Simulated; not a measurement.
# Cl8Pa2, PBE: a self-consistent calculation at fixed positions

Program: an electronic-structure code (development build), plane waves with its own PAW datasets. The cell is strained, with displaced atoms. It was generated, and needn't be a real material.

## Input

Lengths are in Å, energies in eV and positions fractional. Keys for the starting density, mixing and convergence are left out.

```yaml
crystal:
  lattice:
    - [-3.940698, 4.050011, 3.812172]
    - [3.904222, -4.078, 3.802668]
    - [4.033321, 4.170623, -3.843513]
  atoms:
    - { symbol: Cl, position: [0.369161, 0.797877, 0.558094] }
    - { symbol: Cl, position: [0.804838, 0.736816, 0.479902] }
    - { symbol: Cl, position: [0.790933, 0.848065, 0.979068] }
    - { symbol: Cl, position: [0.719375, 0.305079, 0.006718] }
    - { symbol: Cl, position: [0.624734, 0.234343, 0.451342] }
    - { symbol: Cl, position: [0.19235, 0.605278, 0.940568] }
    - { symbol: Cl, position: [0.26396, 0.227652, 0.085998] }
    - { symbol: Cl, position: [0.211958, 0.253272, 0.566773] }
    - { symbol: Pa, position: [0.11582, 0.866532, 0.279766] }
    - { symbol: Pa, position: [0.900261, 0.128568, 0.761692] }
kpoints:
  mp_grid: { grid: [3, 4, 3], shift: [0.0, 0.0, 0.5] }
magnetization:
  spin_polarized: false
scf:
  occupations: { method: fermi_dirac }
  lower_state_search: "off"
hamiltonian:
  pseudopotentials: { kind: paw }
  xc: pbe
basis:
  ecutwfc: 420
```

## Result

- Free energy: -35948.2720 eV per cell, -3594.8272 eV per atom (its zero depends on the PAW datasets)
- Energy extrapolated to zero smearing: -35948.0113 eV per cell
- Valence electrons: 82
- k-points at the start of the run: 19
- Spin: not polarised

Electrons near each atom are the smooth valence density's integral over a sphere (radii in Å: Cl 1.28, Pa 1.40). The spheres may overlap, only waves up to 11 Å⁻¹ are summed, and the values aren't ionic charges.

| Atom | Electrons |
|---|---|
| Cl 1 | 6.31 |
| Cl 2 | 6.36 |
| Cl 3 | 6.34 |
| Cl 4 | 6.25 |
| Cl 5 | 6.22 |
| Cl 6 | 6.29 |
| Cl 7 | 6.31 |
| Cl 8 | 6.37 |
| Pa 9 | 9.83 |
| Pa 10 | 9.83 |

Long-wave Fourier components of the smooth valence density, as its integral over the cell times exp(-iG·r), in electrons:

| h k l | d, Å | Re | Im |
|---|---|---|---|
| 0 0 1 | 5.775 | -1.09 | 1.75 |
| 1 -1 0 | 5.645 | 3.51 | -1.43 |
| 0 1 -1 | 5.606 | -12.2 | -3.40 |
| 1 0 0 | 5.565 | 11.5 | -0.92 |
| 1 0 -1 | 5.521 | 12.6 | 0.47 |
| 0 1 0 | 5.468 | 11.7 | -3.05 |
| 1 -1 1 | 4.109 | -18.6 | 3.09 |
| 1 -1 -1 | 3.968 | 17.3 | 5.52 |
| 1 1 -1 | 3.807 | -1.06 | 5.47 |
| 0 1 -2 | 3.331 | -1.23 | 0.80 |
| 1 0 1 | 3.302 | -0.08 | 3.05 |
| 1 0 -2 | 3.274 | -1.48 | 0.72 |
| 1 -2 1 | 3.268 | 1.45 | 0.32 |
| 2 -1 0 | 3.264 | 7.86 | 2.22 |

This state isn't known to be the ground state.
